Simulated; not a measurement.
# Be4C2, r2SCAN0: a self-consistent calculation at fixed positions

Program: an electronic-structure code (development build), plane waves with its own PAW datasets. The cell is strained, with displaced atoms. It was generated, and needn't be a real material.

## Input

Lengths are in Å, energies in eV and positions fractional. Keys for the starting density, mixing and convergence are left out.

```yaml
crystal:
  lattice:
    - [-4.273433, 2.10442, 2.131828]
    - [2.140278, 0.013985, 2.124966]
    - [2.160403, 2.157932, -0.006139]
  atoms:
    - { symbol: Be, position: [0.13548, 0.350299, 0.398536] }
    - { symbol: Be, position: [0.613951, 0.849819, 0.854703] }
    - { symbol: Be, position: [0.374106, 0.142969, 0.088278] }
    - { symbol: Be, position: [0.885958, 0.586553, 0.624403] }
    - { symbol: C, position: [0.991006, 0.037638, 0.972416] }
    - { symbol: C, position: [0.504165, 0.496612, 0.573041] }
kpoints:
  mp_grid: { grid: [2, 5, 5], shift: [0, 0, 0] }
magnetization:
  spin_polarized: false
scf:
  occupations: { method: fermi_dirac }
hamiltonian:
  pseudopotentials: { kind: paw }
  xc: r2scan0
basis:
  ecutwfc: 500
```

## Result

The hybrid ran on the mesh above. Its free energy and density were then corrected to a 4×7×7 mesh, by adding the change that an r2SCAN run showed between the two meshes.

- Free energy: -877.0338 eV per cell, -146.1723 eV per atom (its zero depends on the PAW datasets)
- Valence electrons: 16
- k-points at the start of the run: 26
- Spin: not polarised

Electrons near each atom are the smooth valence density's integral over a sphere (radii in Å: Be 1.31, C 1.06). The spheres may overlap, only waves up to 11 Å⁻¹ are summed, and the values aren't ionic charges.

| Atom | Electrons |
|---|---|
| Be 1 | 3.30 |
| Be 2 | 3.53 |
| Be 3 | 3.45 |
| Be 4 | 3.43 |
| C 5 | 4.29 |
| C 6 | 4.36 |

Long-wave Fourier components of the smooth valence density, as the integral over the cell of the density times exp(-iG·r), in electrons:

| h k l | d, Å | Re | Im |
|---|---|---|---|
| 1 0 0 | 4.911 | -0.06 | 0.10 |
| 0 0 1 | 2.595 | 0.18 | 1.59 |
| 1 -1 -1 | 2.591 | 0.27 | -0.67 |
| 0 1 0 | 2.566 | -0.18 | -0.72 |
| 1 0 -1 | 2.486 | 3.72 | 0.67 |
| 0 1 1 | 2.476 | 3.86 | -1.07 |
| 2 0 0 | 2.456 | 4.01 | 0.13 |
| 1 -1 0 | 2.455 | 3.92 | 0.55 |
| 2 -1 -1 | 2.143 | 2.22 | 1.11 |
| 1 0 1 | 2.141 | 2.14 | -0.43 |
| 1 1 0 | 2.128 | 2.32 | -0.39 |
| 2 0 -1 | 1.969 | 0.11 | -0.64 |
| 1 1 1 | 1.961 | 0.20 | 0.55 |
| 2 -1 0 | 1.950 | -0.18 | 0.47 |

This state isn't known to be the ground state.
